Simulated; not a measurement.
# Zn2Cl4, PBE: a self-consistent calculation at fixed positions

Program: an electronic-structure code (development build), plane waves with its own PAW datasets. The cell matches entry 8103829 of the Crystallography Open Database, at 1.024 times its volume per atom.

## Input

Lengths are in Å, energies in eV and positions fractional. Keys for the starting density, mixing and convergence are left out.

```yaml
crystal:
  lattice:
    - [3.729005, 0.0, 0.0]
    - [0.0, 3.729005, 0.0]
    - [0.0, 0.0, 10.753644]
  atoms:
    - { symbol: Zn, position: [0.0, 0.0, 0.0] }
    - { symbol: Zn, position: [0.5, 0.5, 0.5] }
    - { symbol: Cl, position: [0.0, 0.5, 0.125] }
    - { symbol: Cl, position: [0.0, 0.5, 0.625] }
    - { symbol: Cl, position: [0.5, 0.0, 0.375] }
    - { symbol: Cl, position: [0.5, 0.0, 0.875] }
kpoints:
  mp_grid: { grid: [5, 5, 2], shift: [0.5, 0.5, 0.0] }
magnetization:
  spin_polarized: false
scf:
  occupations: { method: fermi_dirac }
  lower_state_search: "off"
hamiltonian:
  pseudopotentials: { kind: paw }
  xc: pbe
basis:
  ecutwfc: 420
```

## Result

- Free energy: -10962.9131 eV per cell, -1827.1522 eV per atom (its zero depends on the PAW datasets)
- Energy extrapolated to zero smearing: -10962.9131 eV per cell
- Valence electrons: 52
- k-points at the start of the run: 12
- Spin: not polarised

Electrons near each atom are the smooth valence density's integral over a sphere (radii in Å: Zn 1.40, Cl 1.28). The spheres may overlap, only waves up to 11 Å⁻¹ are summed, and the values aren't ionic charges.

| Atom | Electrons |
|---|---|
| Zn 1 | 11.37 |
| Zn 2 | 11.37 |
| Cl 3 | 6.24 |
| Cl 4 | 6.24 |
| Cl 5 | 6.24 |
| Cl 6 | 6.24 |

Long-wave Fourier components of the smooth valence density, as its integral over the cell times exp(-iG·r), in electrons:

| h k l | d, Å | Re | Im |
|---|---|---|---|
| 0 0 2 | 5.377 | 20.8 | 0.00 |
| 0 1 1 | 3.523 | 17.9 | 0.00 |
| 0 1 -1 | 3.523 | 17.9 | 0.00 |
| 1 0 1 | 3.523 | 17.9 | 0.00 |
| 1 0 -1 | 3.523 | 17.9 | 0.00 |
| 0 1 2 | 3.064 | 0.00 | 14.5 |
| 0 1 -2 | 3.064 | 0.00 | -14.5 |
| 1 0 2 | 3.064 | 0.00 | -14.5 |
| 1 0 -2 | 3.064 | 0.00 | 14.5 |
| 0 0 4 | 2.688 | 4.09 | 0.00 |
| 1 1 0 | 2.637 | 4.32 | 0.00 |
| 1 -1 0 | 2.637 | 4.32 | 0.00 |
| 0 1 3 | 2.584 | 15.5 | 0.00 |
| 0 1 -3 | 2.584 | 15.5 | 0.00 |

This state isn't known to be the ground state.
